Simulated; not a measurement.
# Au2Rb2Te, LDA: a self-consistent calculation at fixed positions

Program: an electronic-structure code (development build), plane waves with its own PAW datasets. The cell is a crystal's, with a point defect. It was generated, and needn't be a real material.

## Input

Lengths are in Å, energies in eV and positions fractional. Keys for the starting density, mixing and convergence are left out.

```yaml
crystal:
  lattice:
    - [2.397817, 4.153886, 0.002274]
    - [-2.393953, 4.151656, -0.006012]
    - [0.017378, -0.004527, 10.090052]
  atoms:
    - { symbol: Au, position: [0.346049, 0.321634, 0.250951] }
    - { symbol: Au, position: [0.683238, 0.635588, 0.756662] }
    - { symbol: Rb, position: [0.983742, 0.022003, 0.999365] }
    - { symbol: Rb, position: [0.011677, 0.981152, 0.499609] }
    - { symbol: Te, position: [0.674715, 0.661115, 0.253869] }
kpoints:
  mp_grid: { grid: [4, 4, 2], shift: [0.0, 0.5, 0.5] }
magnetization:
  spin_polarized: false
scf:
  occupations: { method: fermi_dirac }
  lower_state_search: "off"
hamiltonian:
  pseudopotentials: { kind: paw }
  xc: lda
basis:
  ecutwfc: 420
```

## Result

- Free energy: -38900.0441 eV per cell, -7780.0088 eV per atom (its zero depends on the PAW datasets)
- Energy extrapolated to zero smearing: -38900.0433 eV per cell
- Valence electrons: 72
- k-points at the start of the run: 16
- Spin: not polarised

Electrons near each atom are the smooth valence density's integral over a sphere (radii in Å: Au 1.40, Rb 1.40, Te 1.40). The spheres may overlap, only waves up to 11 Å⁻¹ are summed, and the values aren't ionic charges.

| Atom | Electrons |
|---|---|
| Au 1 | 17.82 |
| Au 2 | 17.72 |
| Rb 3 | 7.44 |
| Rb 4 | 7.44 |
| Te 5 | 14.13 |

Long-wave Fourier components of the smooth valence density, as its integral over the cell times exp(-iG·r), in electrons:

| h k l | d, Å | Re | Im |
|---|---|---|---|
| 0 0 1 | 10.090 | 0.29 | -15.0 |
| 0 0 2 | 5.045 | -31.9 | 2.25 |
| 1 1 0 | 4.153 | -8.01 | -10.8 |
| 1 0 0 | 4.152 | -8.25 | 12.2 |
| 0 1 0 | 4.149 | -11.0 | 7.89 |
| 1 0 1 | 3.843 | -14.4 | 8.67 |
| 0 1 -1 | 3.842 | 13.4 | -3.88 |
| 1 1 -1 | 3.841 | -15.3 | -7.62 |
| 1 1 1 | 3.839 | 15.2 | 6.00 |
| 1 0 -1 | 3.836 | 14.3 | -6.04 |
| 0 1 1 | 3.833 | -13.8 | 1.68 |
| 0 0 3 | 3.363 | -0.65 | 10.1 |
| 1 0 2 | 3.210 | 24.4 | -10.4 |
| 0 1 -2 | 3.210 | 28.8 | -5.64 |

This state isn't known to be the ground state.
